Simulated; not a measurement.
# Ba2F2Be2Sb2, r2SCAN: a self-consistent calculation at fixed positions

Program: an electronic-structure code (development build), plane waves with its own PAW datasets. The cell is a known structure type with other elements put in, at an estimated volume. It was generated, and needn't be a real material.

## Input

Lengths are in Å, energies in eV and positions fractional. Keys for the starting density, mixing and convergence are left out.

```yaml
crystal:
  lattice:
    - [4.327382, 0.0, 0.0]
    - [0.0, 4.327382, 0.0]
    - [0.0, 0.0, 9.534417]
  atoms:
    - { symbol: Ba, position: [0.75, 0.75, 0.35079] }
    - { symbol: Ba, position: [0.25, 0.25, 0.64921] }
    - { symbol: F, position: [0.25, 0.75, 0.5] }
    - { symbol: F, position: [0.75, 0.25, 0.5] }
    - { symbol: Be, position: [0.25, 0.75, 0.0] }
    - { symbol: Be, position: [0.75, 0.25, 0.0] }
    - { symbol: Sb, position: [0.25, 0.25, 0.16604] }
    - { symbol: Sb, position: [0.75, 0.75, 0.83396] }
kpoints:
  mp_grid: { grid: [4, 4, 2], shift: [0.0, 0.0, 0.5] }
magnetization:
  spin_polarized: false
scf:
  occupations: { method: fermi_dirac }
  lower_state_search: "off"
hamiltonian:
  pseudopotentials: { kind: paw }
  xc: r2scan
basis:
  ecutwfc: 500
```

## Result

- Free energy: -26742.2597 eV per cell, -3342.7825 eV per atom (its zero depends on the PAW datasets)
- Energy extrapolated to zero smearing: -26742.2572 eV per cell
- Valence electrons: 68
- k-points at the start of the run: 6
- Spin: not polarised

Electrons near each atom are the smooth valence density's integral over a sphere (radii in Å: Ba 1.40, F 0.96, Be 1.31, Sb 1.40). The spheres may overlap, only waves up to 11 Å⁻¹ are summed, and the values aren't ionic charges.

| Atom | Electrons |
|---|---|
| Ba 1 | 7.38 |
| Ba 2 | 7.38 |
| F 3 | 6.76 |
| F 4 | 6.76 |
| Be 5 | 1.44 |
| Be 6 | 1.44 |
| Sb 7 | 13.27 |
| Sb 8 | 13.27 |

Long-wave Fourier components of the smooth valence density, as its integral over the cell times exp(-iG·r), in electrons:

| h k l | d, Å | Re | Im |
|---|---|---|---|
| 0 0 1 | 9.534 | -6.36 | 0.00 |
| 0 0 2 | 4.767 | -0.37 | 0.00 |
| 0 1 1 | 3.941 | -10.6 | 0.00 |
| 0 1 -1 | 3.941 | 10.6 | 0.00 |
| 1 0 1 | 3.941 | -10.6 | 0.00 |
| 1 0 -1 | 3.941 | 10.6 | 0.00 |
| 0 1 2 | 3.204 | -23.7 | 0.00 |
| 0 1 -2 | 3.204 | 23.7 | 0.00 |
| 1 0 2 | 3.204 | -23.7 | 0.00 |
| 1 0 -2 | 3.204 | 23.7 | 0.00 |
| 0 0 3 | 3.178 | -21.8 | 0.00 |
| 1 1 0 | 3.060 | -13.0 | 0.00 |
| 1 -1 0 | 3.060 | 13.0 | 0.00 |
| 1 1 1 | 2.914 | -15.0 | 0.00 |

This state isn't known to be the ground state.
